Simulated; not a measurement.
# O4H2, PBE: a self-consistent calculation at fixed positions

Program: an electronic-structure code (development build), plane waves with its own PAW datasets. The cell is a known structure type with other elements put in, then strained and with its atoms displaced. It was generated, and needn't be a real material.

## Input

Lengths are in Å, energies in eV and positions fractional. Keys for the starting density, mixing and convergence are left out.

```yaml
crystal:
  lattice:
    - [2.669163, -0.0135, 0.019756]
    - [-1.346273, 2.310714, 0.01397]
    - [0.053021, 0.073907, 7.147659]
  atoms:
    - { symbol: O, position: [0.311468, 0.638599, 0.37544] }
    - { symbol: O, position: [0.697869, 0.334829, 0.884857] }
    - { symbol: O, position: [0.974949, 0.990554, 0.64828] }
    - { symbol: O, position: [0.046068, 0.029156, 0.125439] }
    - { symbol: H, position: [0.385801, 0.74436, 0.011159] }
    - { symbol: H, position: [0.672806, 0.339803, 0.51349] }
kpoints:
  mp_grid: { grid: [8, 8, 3], shift: [0.5, 0.0, 0.5] }
magnetization:
  spin_polarized: false
scf:
  occupations: { method: methfessel_paxton, width: 0.0129 }
  lower_state_search: "off"
hamiltonian:
  pseudopotentials: { kind: paw }
  xc: pbe
basis:
  ecutwfc: 420
```

## Result

- Free energy: -2282.0326 eV per cell, -380.3388 eV per atom (its zero depends on the PAW datasets)
- Energy extrapolated to zero smearing: -2282.0326 eV per cell
- Valence electrons: 26
- k-points at the start of the run: 96
- Spin: not polarised

Electrons near each atom are the smooth valence density's integral over a sphere (radii in Å: O 0.95, H 0.66). The spheres may overlap, only waves up to 11 Å⁻¹ are summed, and the values aren't ionic charges.

| Atom | Electrons |
|---|---|
| O 1 | 5.16 |
| O 2 | 5.18 |
| O 3 | 5.17 |
| O 4 | 5.19 |
| H 5 | 0.40 |
| H 6 | 0.37 |

Long-wave Fourier components of the smooth valence density, as its integral over the cell times exp(-iG·r), in electrons:

| h k l | d, Å | Re | Im |
|---|---|---|---|
| 0 0 1 | 7.146 | 0.83 | 0.29 |
| 0 0 2 | 3.573 | 0.32 | -0.02 |
| 0 0 3 | 2.382 | 1.30 | -0.87 |
| 1 -1 0 | 2.320 | 2.58 | 0.37 |
| 0 1 0 | 2.304 | 2.62 | -0.66 |
| 1 0 0 | 2.299 | 3.80 | -0.30 |
| 1 -1 1 | 2.208 | 2.94 | -3.84 |
| 0 1 1 | 2.206 | 3.76 | -3.10 |
| 1 -1 -1 | 2.205 | -3.38 | -3.78 |
| 1 0 1 | 2.204 | -4.89 | 3.51 |
| 0 1 -1 | 2.179 | -2.28 | -4.47 |
| 1 0 -1 | 2.174 | 5.35 | 2.43 |
| 0 1 2 | 1.955 | -1.21 | -8.78 |
| 1 0 2 | 1.954 | -1.56 | -6.87 |

This state isn't known to be the ground state.
